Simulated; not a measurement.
# SrCoF6, r2SCAN: a self-consistent calculation at fixed positions

Program: an electronic-structure code (development build), plane waves with its own PAW datasets. The cell is a known structure type with other elements put in, then strained and with its atoms displaced. It was generated, and needn't be a real material.

## Input

Lengths are in Å, energies in eV and positions fractional. Keys for the starting density, mixing and convergence are left out.

```yaml
crystal:
  lattice:
    - [3.489592, 2.013907, 2.184003]
    - [-3.49516, 2.018877, 2.188305]
    - [0.00152, -4.039551, 2.192383]
  atoms:
    - { symbol: Sr, position: [0.465665, 0.514198, 0.51529] }
    - { symbol: Co, position: [0.051376, 0.970623, 0.932901] }
    - { symbol: F, position: [0.296177, 0.876521, 0.330993] }
    - { symbol: F, position: [0.24238, 0.257788, 0.9022] }
    - { symbol: F, position: [0.842564, 0.254303, 0.280053] }
    - { symbol: F, position: [0.707158, 0.055467, 0.744165] }
    - { symbol: F, position: [0.071782, 0.723969, 0.696176] }
    - { symbol: F, position: [0.741753, 0.708851, 0.05653] }
kpoints:
  mp_grid: { grid: [4, 4, 4], shift: [0.0, 0.5, 0.5] }
magnetization:
  spin_polarized: false
scf:
  occupations: { method: gaussian, width: 0.109 }
  lower_state_search: "off"
hamiltonian:
  pseudopotentials: { kind: paw }
  xc: r2scan
basis:
  ecutwfc: 500
```

## Result

- Free energy: -13544.1573 eV per cell, -1693.0197 eV per atom (its zero depends on the PAW datasets)
- Energy extrapolated to zero smearing: -13544.1262 eV per cell
- Valence electrons: 69
- k-points at the start of the run: 32
- Spin: not polarised

Electrons near each atom are the smooth valence density's integral over a sphere (radii in Å: Sr 1.40, Co 1.39, F 0.96). The spheres may overlap, only waves up to 11 Å⁻¹ are summed, and the values aren't ionic charges.

| Atom | Electrons |
|---|---|
| Sr 1 | 8.09 |
| Co 2 | 20.52 |
| F 3 | 6.73 |
| F 4 | 6.99 |
| F 5 | 6.64 |
| F 6 | 6.72 |
| F 7 | 7.07 |
| F 8 | 6.69 |

Long-wave Fourier components of the smooth valence density, as its integral over the cell times exp(-iG·r), in electrons:

| h k l | d, Å | Re | Im |
|---|---|---|---|
| 0 0 1 | 4.456 | 10.8 | 8.19 |
| 0 1 0 | 4.451 | 14.8 | 5.17 |
| 1 0 0 | 4.443 | 12.6 | -3.12 |
| 0 1 -1 | 3.498 | 14.9 | -6.62 |
| 1 0 -1 | 3.493 | 11.2 | -5.87 |
| 1 -1 0 | 3.492 | 11.2 | -5.05 |
| 0 1 1 | 2.887 | 10.8 | 5.41 |
| 1 0 1 | 2.885 | 16.8 | 6.48 |
| 1 1 0 | 2.883 | 14.8 | -0.14 |
| 1 -1 1 | 2.749 | 20.3 | 3.29 |
| 1 -1 -1 | 2.748 | 16.8 | -13.6 |
| 1 1 -1 | 2.747 | 11.8 | -1.90 |
| 0 0 2 | 2.228 | 0.23 | 10.9 |
| 0 2 0 | 2.225 | -0.89 | 1.94 |

This state isn't known to be the ground state.
